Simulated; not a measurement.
# F6CdPb, ωPBEh: a self-consistent calculation at fixed positions

Program: an electronic-structure code (development build), plane waves with its own PAW datasets. The cell is a known structure type with other elements put in, at an estimated volume. It was generated, and needn't be a real material.

## Input

Lengths are in Å, energies in eV and positions fractional. Keys for the starting density, mixing and convergence are left out.

```yaml
crystal:
  lattice:
    - [5.525048, 0.0, 0.0]
    - [-2.762524, 4.784836, 0.0]
    - [0.0, -3.189887, 4.962594]
  atoms:
    - { symbol: F, position: [0.421, 0.23, 0.249] }
    - { symbol: F, position: [0.019, 0.44, 0.249] }
    - { symbol: F, position: [0.809, 0.828, 0.249] }
    - { symbol: F, position: [0.579, 0.77, 0.751] }
    - { symbol: F, position: [0.981, 0.56, 0.751] }
    - { symbol: F, position: [0.191, 0.172, 0.751] }
    - { symbol: Cd, position: [0.5, 0.0, 0.5] }
    - { symbol: Pb, position: [0.0, 0.0, 0.0] }
kpoints:
  mp_grid: { grid: [3, 3, 2], shift: [0, 0, 0] }
magnetization:
  spin_polarized: false
scf:
  occupations: { method: fermi_dirac, width: 0.0371 }
hamiltonian:
  pseudopotentials: { kind: paw }
  xc: wpbeh
basis:
  ecutwfc: 420
```

## Result

The hybrid ran on the mesh above. Its free energy and density were then corrected to a 4×5×4 mesh, by adding the change that a PBE run showed between the two meshes.

- Free energy: -25002.3628 eV per cell, -3125.2954 eV per atom (its zero depends on the PAW datasets)
- Valence electrons: 76
- k-points at the start of the run: 10
- Spin: not polarised

Electrons near each atom are the smooth valence density's integral over a sphere (radii in Å: F 0.96, Cd 1.40, Pb 1.40). The spheres may overlap, only waves up to 11 Å⁻¹ are summed, and the values aren't ionic charges.

| Atom | Electrons |
|---|---|
| F 1 | 6.68 |
| F 2 | 6.68 |
| F 3 | 6.68 |
| F 4 | 6.68 |
| F 5 | 6.68 |
| F 6 | 6.68 |
| Cd 7 | 18.16 |
| Pb 8 | 12.00 |

Long-wave Fourier components of the smooth valence density, as its integral over the cell times exp(-iG·r), in electrons:

| h k l | d, Å | Re | Im |
|---|---|---|---|
| 0 0 1 | 4.963 | -6.03 | 0.00 |
| 0 1 -1 | 4.555 | -0.15 | 0.00 |
| 1 0 0 | 4.555 | -0.15 | 0.00 |
| 1 -1 0 | 4.555 | -0.15 | 0.00 |
| 0 1 0 | 4.025 | 20.5 | 0.00 |
| 1 0 -1 | 4.025 | 20.5 | 0.00 |
| 1 -1 1 | 4.025 | 20.5 | 0.00 |
| 0 1 -2 | 2.938 | 24.1 | 0.00 |
| 1 0 1 | 2.938 | 24.1 | 0.00 |
| 1 -1 -1 | 2.938 | 24.1 | 0.00 |
| 1 1 -1 | 2.763 | 5.55 | 0.00 |
| 1 -2 1 | 2.763 | 5.55 | 0.00 |
| 2 -1 0 | 2.763 | 5.55 | 0.00 |
| 0 1 1 | 2.528 | -10.5 | 0.00 |

This state isn't known to be the ground state.
